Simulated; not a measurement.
# Ca4C6Li2H2, r2SCAN: a self-consistent calculation at fixed positions

Program: an electronic-structure code (development build), plane waves with its own PAW datasets. The cell is strained, with displaced atoms. It was generated, and needn't be a real material.

## Input

Lengths are in Å, energies in eV and positions fractional. Keys for the starting density, mixing and convergence are left out.

```yaml
crystal:
  lattice:
    - [6.882026, 0.001146, -0.013563]
    - [0.001146, 6.820898, -0.051667]
    - [-0.007457, -0.028408, 3.761955]
  atoms:
    - { symbol: Ca, position: [0.182157, 0.682556, 0.51217] }
    - { symbol: Ca, position: [0.320663, 0.17976, 0.498306] }
    - { symbol: Ca, position: [0.820538, 0.314662, 0.497399] }
    - { symbol: Ca, position: [0.682318, 0.819273, 0.494425] }
    - { symbol: C, position: [0.63666, 0.138073, 0.007437] }
    - { symbol: C, position: [0.861023, 0.641239, 0.00406] }
    - { symbol: C, position: [0.364147, 0.864507, 0.99837] }
    - { symbol: C, position: [0.134941, 0.362189, 0.997563] }
    - { symbol: C, position: [0.99999, 0.498244, 0.998914] }
    - { symbol: C, position: [0.499725, 0.001814, 0.999796] }
    - { symbol: Li, position: [0.001257, 0.999704, 0.001177] }
    - { symbol: Li, position: [0.498616, 0.500105, 0.996599] }
    - { symbol: H, position: [0.001867, 0.998559, 0.4956] }
    - { symbol: H, position: [0.50348, 0.495565, 0.500279] }
kpoints:
  mp_grid: { grid: [3, 3, 5], shift: [0.0, 0.5, 0.5] }
magnetization:
  spin_polarized: false
scf:
  occupations: { method: fermi_dirac }
  lower_state_search: "off"
hamiltonian:
  pseudopotentials: { kind: paw }
  xc: r2scan
basis:
  ecutwfc: 500
```

## Result

- Free energy: -9244.0622 eV per cell, -660.2902 eV per atom (its zero depends on the PAW datasets)
- Energy extrapolated to zero smearing: -9244.0622 eV per cell
- Valence electrons: 72
- k-points at the start of the run: 23
- Spin: not polarised

Electrons near each atom are the smooth valence density's integral over a sphere (radii in Å: Ca 1.40, C 1.06, Li 1.40, H 0.66). The spheres may overlap, only waves up to 11 Å⁻¹ are summed, and the values aren't ionic charges.

| Atom | Electrons |
|---|---|
| Ca 1 | 8.52 |
| Ca 2 | 8.53 |
| Ca 3 | 8.53 |
| Ca 4 | 8.53 |
| C 5 | 4.17 |
| C 6 | 4.08 |
| C 7 | 4.17 |
| C 8 | 4.19 |
| C 9 | 4.68 |
| C 10 | 4.75 |
| Li 11 | 2.79 |
| Li 12 | 2.78 |
| H 13 | 0.67 |
| H 14 | 0.67 |

Long-wave Fourier components of the smooth valence density, as its integral over the cell times exp(-iG·r), in electrons:

| h k l | d, Å | Re | Im |
|---|---|---|---|
| 1 0 0 | 6.882 | -0.02 | 0.06 |
| 0 1 0 | 6.820 | 0.46 | -0.11 |
| 1 1 0 | 4.845 | -10.8 | 0.07 |
| 1 -1 0 | 4.844 | -10.9 | 0.03 |
| 0 0 1 | 3.762 | -6.42 | -0.02 |
| 2 0 0 | 3.441 | -7.13 | 0.22 |
| 0 2 0 | 3.410 | -7.61 | -0.08 |
| 0 1 -1 | 3.315 | 0.24 | 0.44 |
| 1 0 -1 | 3.306 | -0.88 | -0.26 |
| 1 0 1 | 3.295 | 0.84 | 0.23 |
| 0 1 1 | 3.273 | -0.59 | -0.40 |
| 2 1 0 | 3.072 | 8.10 | -0.25 |
| 2 -1 0 | 3.072 | -8.37 | 0.57 |
| 1 2 0 | 3.056 | -8.31 | -0.14 |

This state isn't known to be the ground state.
